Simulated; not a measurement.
# Sr2SbMnO6, PBE +U: a self-consistent calculation at fixed positions

Program: an electronic-structure code (development build), plane waves with its own PAW datasets. The cell is strained, with displaced atoms. It was generated, and needn't be a real material.

## Input

Lengths are in Å, energies in eV and positions fractional. Keys for the starting density, mixing and convergence are left out.

```yaml
crystal:
  lattice:
    - [0.024792, 5.281515, 0.026923]
    - [5.541042, 0.024792, -0.051982]
    - [2.820727, 2.63357, -3.777308]
  atoms:
    - { symbol: Sr, position: [0.258951, 0.77159, 0.4822] }
    - { symbol: Sr, position: [0.762186, 0.261893, 0.484904] }
    - { symbol: Sb, position: [0.004165, 0.001875, 0.998161] }
    - { symbol: Mn, position: [0.495739, 0.497545, 0.000173] }
    - { symbol: O, position: [0.761111, 0.765565, 0.465062] }
    - { symbol: O, position: [0.232596, 0.232278, 0.541301] }
    - { symbol: O, position: [0.265928, 0.264611, 0.95342] }
    - { symbol: O, position: [0.26654, 0.780631, 0.956905] }
    - { symbol: O, position: [0.783141, 0.785584, 0.94916] }
    - { symbol: O, position: [0.77895, 0.263706, 0.955779] }
kpoints:
  mp_grid: { grid: [4, 4, 5], shift: [0.5, 0.0, 0.0] }
magnetization:
  spin_polarized: true
scf:
  occupations: { method: fermi_dirac, width: 0.0346 }
hamiltonian:
  pseudopotentials: { kind: paw }
  xc: pbe
  hubbard:
    projectors: all-electron-ortho-atomic
    sites: [{ species: Mn, l: d, u_eff: 1.48 }]
basis:
  ecutwfc: 420
```

## Result

- Free energy: -20878.1934 eV per cell, -2087.8193 eV per atom (its zero depends on the PAW datasets)
- Energy extrapolated to zero smearing: -20878.1906 eV per cell
- Valence electrons: 86
- k-points at the start of the run: 40
- Spin: collinear
- Total spin moment of the cell: about 4.0 μB

Electrons near each atom are the smooth valence density's integral over a sphere (radii in Å: Sr 1.40, Sb 1.40, Mn 1.40, O 0.95). The spheres may overlap, only waves up to 11 Å⁻¹ are summed, and the values aren't ionic charges. The spin moments are the program's own, from other spheres that don't overlap.

| Atom | Electrons | Spin moment, μB |
|---|---|---|
| Sr 1 | 8.15 | 0.00 |
| Sr 2 | 8.15 | 0.00 |
| Sb 3 | 15.92 | 0.01 |
| Mn 4 | 15.03 | 3.31 |
| O 5 | 5.93 | 0.03 |
| O 6 | 5.98 | 0.03 |
| O 7 | 5.88 | 0.02 |
| O 8 | 5.87 | 0.01 |
| O 9 | 5.85 | 0.01 |
| O 10 | 5.87 | 0.01 |

Eigenvalues of the Hubbard occupation matrices (spin up; spin down):

- Mn 4 3d: 0.59 0.87 0.99 0.99 1.00; 0.09 0.10 0.10 0.19 0.23

Long-wave Fourier components of the smooth valence density, as the integral over the cell of the density times exp(-iG·r), in electrons:

| h k l | d, Å | Re | Im |
|---|---|---|---|
| 0 1 1 | 4.504 | 1.28 | 0.00 |
| 0 1 0 | 4.421 | 1.72 | -0.56 |
| 1 0 0 | 4.345 | 0.98 | -0.75 |
| 1 0 1 | 4.302 | 1.04 | -0.33 |
| 1 1 1 | 3.841 | 20.3 | 1.07 |
| 1 -1 0 | 3.805 | 20.2 | -0.27 |
| 0 0 1 | 3.764 | 19.6 | 4.93 |
| 0 2 1 | 2.770 | 17.8 | -0.65 |
| 1 -1 -1 | 2.704 | 17.4 | -1.07 |
| 1 1 2 | 2.696 | 17.6 | 0.36 |
| 1 1 0 | 2.680 | 17.2 | -1.24 |
| 1 -1 1 | 2.648 | 17.0 | 1.54 |
| 2 0 1 | 2.641 | 16.9 | 0.22 |
| 1 2 2 | 2.349 | -0.63 | -0.79 |

This state isn't known to be the ground state.
